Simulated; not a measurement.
# Dy2H6O6, PBE: a self-consistent calculation at fixed positions

Program: an electronic-structure code (development build), plane waves with its own PAW datasets. The cell is a slab in vacuum. It was generated, and needn't be a real material.

## Input

Lengths are in Å, energies in eV and positions fractional. Keys for the starting density, mixing and convergence are left out.

```yaml
crystal:
  lattice:
    - [6.313292, 0.0, 0.0]
    - [-0.107913, 3.620692, 0.0]
    - [0.0, 0.0, 13.385286]
  atoms:
    - { symbol: Dy, position: [0.303915, 0.272847, 0.345588] }
    - { symbol: Dy, position: [0.26082, 0.75357, 0.068257] }
    - { symbol: H, position: [0.804561, 0.26863, 0.325787] }
    - { symbol: H, position: [0.009674, 0.771568, 0.263862] }
    - { symbol: H, position: [0.981374, 0.25802, 0.144146] }
    - { symbol: H, position: [0.758333, 0.763345, 0.087396] }
    - { symbol: H, position: [0.549767, 0.257425, 0.151111] }
    - { symbol: H, position: [0.576336, 0.764305, 0.269008] }
    - { symbol: O, position: [0.917057, 0.273024, 0.370454] }
    - { symbol: O, position: [0.135148, 0.765782, 0.240155] }
    - { symbol: O, position: [0.002206, 0.261064, 0.077305] }
    - { symbol: O, position: [0.643872, 0.753155, 0.044845] }
    - { symbol: O, position: [0.423517, 0.265665, 0.171396] }
    - { symbol: O, position: [0.563378, 0.768846, 0.335981] }
kpoints:
  mp_grid: { grid: [3, 5, 1], shift: [0.5, 0.0, 0.0] }
magnetization:
  spin_polarized: false
scf:
  occupations: { method: fermi_dirac }
  lower_state_search: "off"
hamiltonian:
  pseudopotentials: { kind: paw }
  xc: pbe
basis:
  ecutwfc: 420
```

## Result

- Free energy: -24706.4656 eV per cell, -1764.7475 eV per atom (its zero depends on the PAW datasets)
- Energy extrapolated to zero smearing: -24705.6543 eV per cell
- Valence electrons: 82
- k-points at the start of the run: 8
- Spin: not polarised

Electrons near each atom are the smooth valence density's integral over a sphere (radii in Å: Dy 1.40, H 0.66, O 0.95). The spheres may overlap, only waves up to 11 Å⁻¹ are summed, and the values aren't ionic charges.

| Atom | Electrons |
|---|---|
| Dy 1 | 17.74 |
| Dy 2 | 17.75 |
| H 3 | 1.16 |
| H 4 | 1.41 |
| H 5 | 1.24 |
| H 6 | 1.19 |
| H 7 | 1.45 |
| H 8 | 1.26 |
| O 9 | 5.75 |
| O 10 | 5.93 |
| O 11 | 5.86 |
| O 12 | 5.76 |
| O 13 | 5.95 |
| O 14 | 5.86 |

Long-wave Fourier components of the smooth valence density, as its integral over the cell times exp(-iG·r), in electrons:

| h k l | d, Å | Re | Im |
|---|---|---|---|
| 0 0 1 | 13.385 | 15.0 | -53.9 |
| 0 0 2 | 6.693 | -0.84 | -0.73 |
| 1 0 0 | 6.311 | -5.84 | -28.5 |
| 1 0 1 | 5.708 | -19.4 | -1.55 |
| 1 0 -1 | 5.708 | 20.9 | -10.9 |
| 1 0 2 | 4.591 | -0.46 | 0.33 |
| 1 0 -2 | 4.591 | 5.58 | 5.83 |
| 0 0 3 | 4.462 | 27.0 | -26.0 |
| 1 0 3 | 3.643 | -11.5 | -7.55 |
| 1 0 -3 | 3.643 | 4.05 | -6.68 |
| 0 1 0 | 3.621 | -2.03 | 0.17 |
| 0 1 1 | 3.495 | -4.02 | 21.0 |
| 0 1 -1 | 3.495 | 6.42 | 17.9 |
| 0 0 4 | 3.346 | -17.0 | -31.6 |

This state isn't known to be the ground state.
